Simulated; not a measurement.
# Ti2Ge4, PBE0: a self-consistent calculation at fixed positions

Program: an electronic-structure code (development build), plane waves with its own PAW datasets. The cell is strained, with displaced atoms. It was generated, and needn't be a real material.

## Input

Lengths are in Å, energies in eV and positions fractional. Keys for the starting density, mixing and convergence are left out.

```yaml
crystal:
  lattice:
    - [-0.071721, 2.490826, 4.332356]
    - [-0.02225, -2.402744, 4.280803]
    - [4.395607, 2.403195, -0.022684]
  atoms:
    - { symbol: Ti, position: [0.977861, 0.996395, 0.001799], spin: 1.0 }
    - { symbol: Ti, position: [0.287267, 0.246338, 0.454654], spin: 1.0 }
    - { symbol: Ge, position: [0.685465, 0.314472, 0.590072] }
    - { symbol: Ge, position: [0.222281, 0.699718, 0.344986] }
    - { symbol: Ge, position: [0.502922, 0.027778, 0.836713] }
    - { symbol: Ge, position: [0.944853, 0.614706, 0.115064] }
kpoints:
  mp_grid: { grid: [3, 3, 2], shift: [0, 0, 0] }
magnetization:
  spin_polarized: true
scf:
  occupations: { method: gaussian, width: 0.1463 }
hamiltonian:
  pseudopotentials: { kind: paw }
  xc: pbe0
basis:
  ecutwfc: 420
```

## Result

The hybrid ran on the mesh above. Its free energy and density were then corrected to a 5×5×4 mesh, by adding the change that a PBE run showed between the two meshes.

- Free energy: -22180.7327 eV per cell, -3696.7888 eV per atom (its zero depends on the PAW datasets)
- Valence electrons: 80
- k-points at the start of the run: 10
- Spin: collinear
- Total spin moment of the cell: about 0.1 μB

Electrons near each atom are the smooth valence density's integral over a sphere (radii in Å: Ti 1.40, Ge 1.40). The spheres may overlap, only waves up to 11 Å⁻¹ are summed, and the values aren't ionic charges. The spin moments are the program's own, from other spheres that don't overlap.

| Atom | Electrons | Spin moment, μB |
|---|---|---|
| Ti 1 | 11.28 | 0.02 |
| Ti 2 | 11.18 | 0.01 |
| Ge 3 | 13.26 | 0.01 |
| Ge 4 | 13.56 | 0.00 |
| Ge 5 | 13.23 | 0.01 |
| Ge 6 | 13.67 | 0.00 |

Long-wave Fourier components of the smooth valence density, as its integral over the cell times exp(-iG·r), in electrons:

| h k l | d, Å | Re | Im |
|---|---|---|---|
| 0 0 1 | 4.419 | -1.22 | -3.90 |
| 1 1 0 | 4.305 | -0.27 | 15.2 |
| 1 0 0 | 3.903 | 3.51 | -4.06 |
| 1 0 1 | 3.819 | 0.81 | -9.77 |
| 0 1 0 | 3.815 | 3.64 | -2.71 |
| 0 1 -1 | 3.796 | -4.50 | 0.64 |
| 1 1 -1 | 3.117 | -15.9 | 2.93 |
| 1 1 1 | 3.051 | -5.64 | -1.39 |
| 1 0 -1 | 2.461 | 22.1 | 22.3 |
| 1 -1 1 | 2.446 | 2.77 | -1.96 |
| 0 1 1 | 2.422 | 23.9 | 23.0 |
| 2 1 0 | 2.422 | 10.0 | 6.76 |
| 0 1 -2 | 2.408 | 5.33 | -23.6 |
| 1 0 2 | 2.398 | 28.0 | -9.18 |

This state isn't known to be the ground state.
